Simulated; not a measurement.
# Pb2NiTeO6, a composed functional: a self-consistent calculation at fixed positions

Program: an electronic-structure code (development build), plane waves with its own PAW datasets. The cell is a known structure type with other elements put in, at an estimated volume. It was generated, and needn't be a real material.

## Input

Lengths are in Å, energies in eV and positions fractional. Keys for the starting density, mixing and convergence are left out.

```yaml
crystal:
  lattice:
    - [-2.795311, 2.795311, 3.951979]
    - [2.795311, -2.795311, 3.951979]
    - [2.795311, 2.795311, -3.951979]
  atoms:
    - { symbol: Pb, position: [0.25, 0.75, 0.5] }
    - { symbol: Pb, position: [0.75, 0.25, 0.5] }
    - { symbol: Ni, position: [0.0, 0.0, 0.0] }
    - { symbol: Te, position: [0.5, 0.5, 0.0] }
    - { symbol: O, position: [0.26145, 0.26145, 0.5229] }
    - { symbol: O, position: [0.26145, 0.73855, 0.0] }
    - { symbol: O, position: [0.73855, 0.73855, 0.4771] }
    - { symbol: O, position: [0.73855, 0.26145, 0.0] }
    - { symbol: O, position: [0.2596, 0.2596, 0.0] }
    - { symbol: O, position: [0.7404, 0.7404, 0.0] }
kpoints:
  mp_grid: { grid: [2, 2, 3], shift: [0, 0, 0] }
magnetization:
  spin_polarized: false
scf:
  occupations: { method: fermi_dirac }
hamiltonian:
  pseudopotentials: { kind: paw }
  xc: { preset: r2scan0, exx: 0.223 }
basis:
  ecutwfc: 500
```

## Result

The hybrid ran on the mesh above. Its free energy and density were then corrected to a 4×4×5 mesh, by adding the change that an r2SCAN run showed between the two meshes.

- Free energy: -40078.0973 eV per cell, -4007.8097 eV per atom (its zero depends on the PAW datasets)
- Valence electrons: 98
- k-points at the start of the run: 6
- Spin: not polarised

Electrons near each atom are the smooth valence density's integral over a sphere (radii in Å: Pb 1.40, Ni 1.38, Te 1.40, O 0.95). The spheres may overlap, only waves up to 11 Å⁻¹ are summed, and the values aren't ionic charges.

| Atom | Electrons |
|---|---|
| Pb 1 | 11.72 |
| Pb 2 | 11.72 |
| Ni 3 | 17.53 |
| Te 4 | 15.68 |
| O 5 | 5.82 |
| O 6 | 5.81 |
| O 7 | 5.82 |
| O 8 | 5.81 |
| O 9 | 5.81 |
| O 10 | 5.81 |

Long-wave Fourier components of the smooth valence density, as the integral over the cell of the density times exp(-iG·r), in electrons:

| h k l | d, Å | Re | Im |
|---|---|---|---|
| 0 1 0 | 4.564 | 1.40 | 0.00 |
| 0 1 -1 | 4.564 | 1.40 | 0.00 |
| 1 0 0 | 4.564 | 1.40 | 0.00 |
| 1 0 -1 | 4.564 | 1.40 | 0.00 |
| 0 0 1 | 3.953 | 17.7 | 0.00 |
| 1 -1 0 | 3.953 | 17.7 | 0.00 |
| 1 1 -1 | 3.952 | 17.8 | 0.00 |
| 1 -1 1 | 2.795 | 26.8 | 0.00 |
| 1 -1 -1 | 2.795 | 26.8 | 0.00 |
| 0 2 -1 | 2.795 | 26.9 | 0.00 |
| 1 1 0 | 2.795 | 26.9 | 0.00 |
| 1 1 -2 | 2.795 | 26.9 | 0.00 |
| 2 0 -1 | 2.795 | 26.9 | 0.00 |
| 0 1 1 | 2.384 | 5.13 | 0.00 |

This state isn't known to be the ground state. Spin polarisation was switched off, and a magnetic state may lie much lower.
